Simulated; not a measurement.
# Ge2ReCo2, a composed functional: a self-consistent calculation at fixed positions

Program: an electronic-structure code (development build), plane waves with its own PAW datasets. The cell is a known structure type with other elements put in, at an estimated volume. It was generated, and needn't be a real material.

## Input

Lengths are in Å, energies in eV and positions fractional. Keys for the starting density, mixing and convergence are left out.

```yaml
crystal:
  lattice:
    - [0.0, 3.787735, 0.0]
    - [3.787735, 0.0, 0.0]
    - [1.893867, 1.893867, -4.650559]
  atoms:
    - { symbol: Ge, position: [0.376, 0.376, 0.248] }
    - { symbol: Ge, position: [0.624, 0.624, 0.752] }
    - { symbol: Re, position: [0.0, 0.0, 0.0] }
    - { symbol: Co, position: [0.75, 0.25, 0.5] }
    - { symbol: Co, position: [0.25, 0.75, 0.5] }
kpoints:
  mp_grid: { grid: [5, 5, 4], shift: [0.5, 0.5, 0.0] }
magnetization:
  spin_polarized: false
scf:
  occupations: { method: fermi_dirac }
  lower_state_search: "off"
hamiltonian:
  pseudopotentials: { kind: paw }
  xc: { exchange: { slater: 0.54, b88: 0.46 }, correlation: pbe }
basis:
  ecutwfc: 420
```

## Result

- Free energy: -29330.9874 eV per cell, -5866.1975 eV per atom (its zero depends on the PAW datasets)
- Energy extrapolated to zero smearing: -29330.8660 eV per cell
- Valence electrons: 77
- k-points at the start of the run: 33
- Spin: not polarised

Electrons near each atom are the smooth valence density's integral over a sphere (radii in Å: Ge 1.40, Re 1.40, Co 1.39). The spheres may overlap, only waves up to 11 Å⁻¹ are summed, and the values aren't ionic charges.

| Atom | Electrons |
|---|---|
| Ge 1 | 13.80 |
| Ge 2 | 13.80 |
| Re 3 | 13.19 |
| Co 4 | 17.40 |
| Co 5 | 17.40 |

Long-wave Fourier components of the smooth valence density, as its integral over the cell times exp(-iG·r), in electrons:

| h k l | d, Å | Re | Im |
|---|---|---|---|
| 0 0 1 | 4.651 | -18.1 | 0.00 |
| 0 1 0 | 3.508 | -5.42 | 0.00 |
| 0 1 1 | 3.508 | -5.42 | 0.00 |
| 1 0 0 | 3.508 | -5.42 | 0.00 |
| 1 0 1 | 3.508 | -5.42 | 0.00 |
| 1 -1 0 | 2.678 | 1.47 | 0.00 |
| 1 1 1 | 2.678 | 1.47 | 0.00 |
| 0 1 2 | 2.399 | 17.8 | 0.00 |
| 0 1 -1 | 2.399 | 17.8 | 0.00 |
| 1 0 2 | 2.399 | 17.8 | 0.00 |
| 1 0 -1 | 2.399 | 17.8 | 0.00 |
| 0 0 2 | 2.325 | 11.0 | 0.00 |
| 1 1 0 | 2.321 | 27.5 | 0.00 |
| 1 1 2 | 2.321 | 27.5 | 0.00 |

This state isn't known to be the ground state.
